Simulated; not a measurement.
# O2Pd2, a composed functional: a self-consistent calculation at fixed positions

Program: an electronic-structure code (development build), plane waves with its own PAW datasets. The cell is strained, with displaced atoms. It was generated, and needn't be a real material.

## Input

Lengths are in Å, energies in eV and positions fractional. Keys for the starting density, mixing and convergence are left out.

```yaml
crystal:
  lattice:
    - [3.058291, 0.079664, 0.014776]
    - [0.079664, 3.051627, 0.009392]
    - [0.02598, 0.016515, 5.295654]
  atoms:
    - { symbol: O, position: [0.957779, 6.6e-05, 0.236289], spin: 0.0 }
    - { symbol: O, position: [0.040197, 0.012415, 0.732844], spin: 0.0 }
    - { symbol: Pd, position: [0.534953, 0.0096, 0.981454], spin: 1.0 }
    - { symbol: Pd, position: [0.994793, 0.515922, 0.50884], spin: 1.0 }
kpoints:
  mp_grid: { grid: [4, 4, 2], shift: [0, 0, 0] }
magnetization:
  spin_polarized: true
scf:
  occupations: { method: methfessel_paxton, width: 0.0589 }
hamiltonian:
  pseudopotentials: { kind: paw }
  xc: { exchange: pbe, correlation: pbe, exx: { coeff: 0.051 } }
basis:
  ecutwfc: 420
```

## Result

The hybrid ran on the mesh above. Its free energy and density were then corrected to a 6×6×4 mesh, by adding the change that a PBE run showed between the two meshes.

- Free energy: -15077.5470 eV per cell, -3769.3867 eV per atom (its zero depends on the PAW datasets)
- Valence electrons: 48
- k-points at the start of the run: 20
- Spin: collinear, with every site's spin moment under 0.01 μB

Electrons near each atom are the smooth valence density's integral over a sphere (radii in Å: O 0.95, Pd 1.40). The spheres may overlap, only waves up to 11 Å⁻¹ are summed, and the values aren't ionic charges.

| Atom | Electrons |
|---|---|
| O 1 | 5.68 |
| O 2 | 5.77 |
| Pd 3 | 17.66 |
| Pd 4 | 17.66 |

Long-wave Fourier components of the smooth valence density, as the integral over the cell of the density times exp(-iG·r), in electrons:

| h k l | d, Å | Re | Im |
|---|---|---|---|
| 0 0 1 | 5.295 | -0.20 | 2.61 |
| 1 0 0 | 3.055 | 8.65 | 3.01 |
| 0 1 0 | 3.049 | 8.67 | 0.14 |
| 1 0 1 | 2.657 | -18.8 | 1.50 |
| 0 1 1 | 2.649 | 20.9 | -1.04 |
| 0 0 2 | 2.648 | 12.7 | -0.30 |
| 1 0 -1 | 2.635 | -22.1 | 2.75 |
| 0 1 -1 | 2.635 | 20.1 | -2.21 |
| 1 1 0 | 2.216 | -10.2 | 2.71 |
| 1 -1 0 | 2.104 | -9.49 | 0.48 |
| 1 1 1 | 2.053 | 1.80 | 0.42 |
| 1 1 -1 | 2.037 | -1.25 | 3.08 |
| 1 0 2 | 2.010 | -5.86 | -1.87 |
| 0 1 2 | 2.005 | -5.98 | 1.96 |

This state isn't known to be the ground state.
